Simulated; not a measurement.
# Ru, r2SCAN: a self-consistent calculation at fixed positions

Program: an electronic-structure code (development build), plane waves with its own PAW datasets. The system is an isolated atom, molecule or cluster in a periodic box.

## Input

Lengths are in Å, energies in eV and positions fractional. Keys for the starting density, mixing and convergence are left out.

```yaml
crystal:
  lattice:
    - [9.08258, 0.0, 0.0]
    - [0.0, 9.062745, 0.0]
    - [0.0, 0.0, 9.030734]
  atoms:
    - { symbol: Ru, position: [0.5, 0.5, 0.5], spin: 4.0 }
kpoints:
  mp_grid: { grid: [1, 1, 1], shift: [0.0, 0.0, 0.0] }
magnetization:
  spin_polarized: true
scf:
  occupations: { method: fermi_dirac }
hamiltonian:
  pseudopotentials: { kind: paw }
  xc: r2scan
basis:
  ecutwfc: 500
```

## Result

- Free energy: -5884.4220 eV per cell, -5884.4220 eV per atom (its zero depends on the PAW datasets)
- Energy extrapolated to zero smearing: -5884.4216 eV per cell
- Valence electrons: 16
- k-points at the start of the run: 1
- Spin: collinear
- Total spin moment of the cell: about 4.0 μB

Electrons near each atom are the smooth valence density's integral over a sphere (radii in Å: Ru 1.40). The spheres may overlap, only waves up to 11 Å⁻¹ are summed, and the values aren't ionic charges. The spin moments are the program's own, from other spheres that don't overlap.

| Atom | Electrons | Spin moment, μB |
|---|---|---|
| Ru 1 | 14.48 | 3.99 |

Long-wave Fourier components of the smooth valence density, as its integral over the cell times exp(-iG·r), in electrons:

| h k l | d, Å | Re | Im |
|---|---|---|---|
| 1 0 0 | 9.083 | -15.0 | 0.00 |
| 0 1 0 | 9.063 | -15.0 | 0.00 |
| 0 0 1 | 9.031 | -15.0 | 0.00 |
| 1 1 0 | 6.415 | 14.1 | 0.00 |
| 1 -1 0 | 6.415 | 14.1 | 0.00 |
| 1 0 1 | 6.404 | 14.1 | 0.00 |
| 1 0 -1 | 6.404 | 14.1 | 0.00 |
| 0 1 1 | 6.397 | 14.1 | 0.00 |
| 0 1 -1 | 6.397 | 14.1 | 0.00 |
| 1 1 1 | 5.230 | -13.3 | 0.00 |
| 1 1 -1 | 5.230 | -13.3 | 0.00 |
| 1 -1 1 | 5.230 | -13.3 | 0.00 |
| 1 -1 -1 | 5.230 | -13.3 | 0.00 |
| 2 0 0 | 4.541 | 12.6 | 0.00 |

This state isn't known to be the ground state.
